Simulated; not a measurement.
# S2Au4, HSE06: a self-consistent calculation at fixed positions

Program: an electronic-structure code (development build), plane waves with its own PAW datasets. The cell is a known structure type with other elements put in, then strained and with its atoms displaced. It was generated, and needn't be a real material.

## Input

Lengths are in Å, energies in eV and positions fractional. Keys for the starting density, mixing and convergence are left out.

```yaml
crystal:
  lattice:
    - [-0.014547, 3.812912, 3.708786]
    - [3.669819, 0.060344, 3.633894]
    - [3.615753, 3.683955, 0.11441]
  atoms:
    - { symbol: S, position: [0.065224, 0.045382, 0.935043] }
    - { symbol: S, position: [0.228606, 0.251439, 0.215716] }
    - { symbol: Au, position: [0.534383, 0.67991, 0.648993] }
    - { symbol: Au, position: [0.078501, 0.606761, 0.688936] }
    - { symbol: Au, position: [0.595204, 0.557795, 0.183689] }
    - { symbol: Au, position: [0.635292, 0.07965, 0.587313] }
kpoints:
  mp_grid: { grid: [3, 3, 3], shift: [0, 0, 0] }
magnetization:
  spin_polarized: false
scf:
  occupations: { method: fermi_dirac, width: 0.012 }
hamiltonian:
  pseudopotentials: { kind: paw }
  xc: hse06
basis:
  ecutwfc: 420
```

## Result

The hybrid ran on the mesh above. Its free energy and density were then corrected to a 4×4×5 mesh, by adding the change that a PBE run showed between the two meshes.

- Free energy: -54405.2721 eV per cell, -9067.5453 eV per atom (its zero depends on the PAW datasets)
- Valence electrons: 88
- k-points at the start of the run: 14
- Spin: not polarised

Electrons near each atom are the smooth valence density's integral over a sphere (radii in Å: S 1.32, Au 1.40). The spheres may overlap, only waves up to 11 Å⁻¹ are summed, and the values aren't ionic charges.

| Atom | Electrons |
|---|---|
| S 1 | 5.17 |
| S 2 | 5.06 |
| Au 3 | 18.43 |
| Au 4 | 18.27 |
| Au 5 | 18.40 |
| Au 6 | 18.66 |

Long-wave Fourier components of the smooth valence density, as the integral over the cell of the density times exp(-iG·r), in electrons:

| h k l | d, Å | Re | Im |
|---|---|---|---|
| 1 0 0 | 4.308 | -19.3 | 10.2 |
| 1 1 1 | 4.287 | -10.7 | -23.3 |
| 0 1 0 | 4.194 | -14.9 | 15.6 |
| 0 0 1 | 4.112 | -16.3 | 17.1 |
| 1 0 1 | 3.714 | 12.0 | -0.10 |
| 0 1 1 | 3.649 | -17.7 | 0.12 |
| 1 1 0 | 3.610 | 1.67 | -1.19 |
| 2 1 1 | 2.659 | 4.10 | -1.31 |
| 1 -1 0 | 2.628 | 0.25 | 7.50 |
| 1 2 1 | 2.582 | 4.13 | 2.88 |
| 1 1 2 | 2.579 | 0.41 | 5.90 |
| 1 0 -1 | 2.552 | 3.88 | -9.48 |
| 0 1 -1 | 2.524 | 4.50 | -6.04 |
| 2 0 1 | 2.273 | 2.98 | 16.7 |

This state isn't known to be the ground state.
